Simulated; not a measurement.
# CoS6Ge, r2SCAN: a self-consistent calculation at fixed positions

Program: an electronic-structure code (development build), plane waves with its own PAW datasets. The cell is a known structure type with other elements put in, then strained and with its atoms displaced. It was generated, and needn't be a real material.

## Input

Lengths are in Å, energies in eV and positions fractional. Keys for the starting density, mixing and convergence are left out.

```yaml
crystal:
  lattice:
    - [-0.011788, 5.400228, -0.005348]
    - [5.460879, -0.011788, -0.014265]
    - [2.738648, 2.699508, -5.349258]
  atoms:
    - { symbol: Co, position: [0.005066, 0.00678, 0.977722] }
    - { symbol: S, position: [0.368741, 0.345541, 0.750923] }
    - { symbol: S, position: [0.639825, 0.115604, 0.234939] }
    - { symbol: S, position: [0.90053, 0.901421, 0.733393] }
    - { symbol: S, position: [0.149889, 0.609366, 0.240993] }
    - { symbol: S, position: [0.705573, 0.239164, 0.518898] }
    - { symbol: S, position: [0.240634, 0.788386, 0.497485] }
    - { symbol: Ge, position: [0.523879, 0.495385, 0.956461] }
kpoints:
  mp_grid: { grid: [4, 4, 4], shift: [0.5, 0.5, 0.0] }
magnetization:
  spin_polarized: false
scf:
  occupations: { method: methfessel_paxton, width: 0.0993 }
  lower_state_search: "off"
hamiltonian:
  pseudopotentials: { kind: paw }
  xc: r2scan
basis:
  ecutwfc: 500
```

## Result

- Free energy: -14864.2107 eV per cell, -1858.0263 eV per atom (its zero depends on the PAW datasets)
- Energy extrapolated to zero smearing: -14864.2102 eV per cell
- Valence electrons: 67
- k-points at the start of the run: 32
- Spin: not polarised

Electrons near each atom are the smooth valence density's integral over a sphere (radii in Å: Co 1.39, S 1.32, Ge 1.40). The spheres may overlap, only waves up to 11 Å⁻¹ are summed, and the values aren't ionic charges.

| Atom | Electrons |
|---|---|
| Co 1 | 16.79 |
| S 2 | 5.57 |
| S 3 | 5.37 |
| S 4 | 5.49 |
| S 5 | 5.23 |
| S 6 | 5.38 |
| S 7 | 5.35 |
| Ge 8 | 12.97 |

Long-wave Fourier components of the smooth valence density, as its integral over the cell times exp(-iG·r), in electrons:

| h k l | d, Å | Re | Im |
|---|---|---|---|
| 0 0 1 | 5.339 | 18.0 | 5.80 |
| 0 1 1 | 4.872 | 3.72 | -1.08 |
| 0 1 0 | 4.852 | 5.46 | -2.26 |
| 1 0 1 | 4.823 | 3.56 | 0.79 |
| 1 0 0 | 4.815 | 2.81 | 0.21 |
| 1 -1 0 | 3.848 | 17.8 | -2.59 |
| 1 1 1 | 3.831 | 18.0 | 2.55 |
| 1 -1 -1 | 3.125 | 24.5 | -14.9 |
| 1 1 2 | 3.120 | 27.6 | -4.20 |
| 1 -1 1 | 3.119 | 28.4 | 14.7 |
| 1 1 0 | 3.105 | 28.1 | 8.86 |
| 0 1 2 | 2.989 | 4.09 | -2.15 |
| 0 1 -1 | 2.975 | 1.29 | -0.92 |
| 1 0 2 | 2.975 | 3.74 | -0.25 |

This state isn't known to be the ground state.
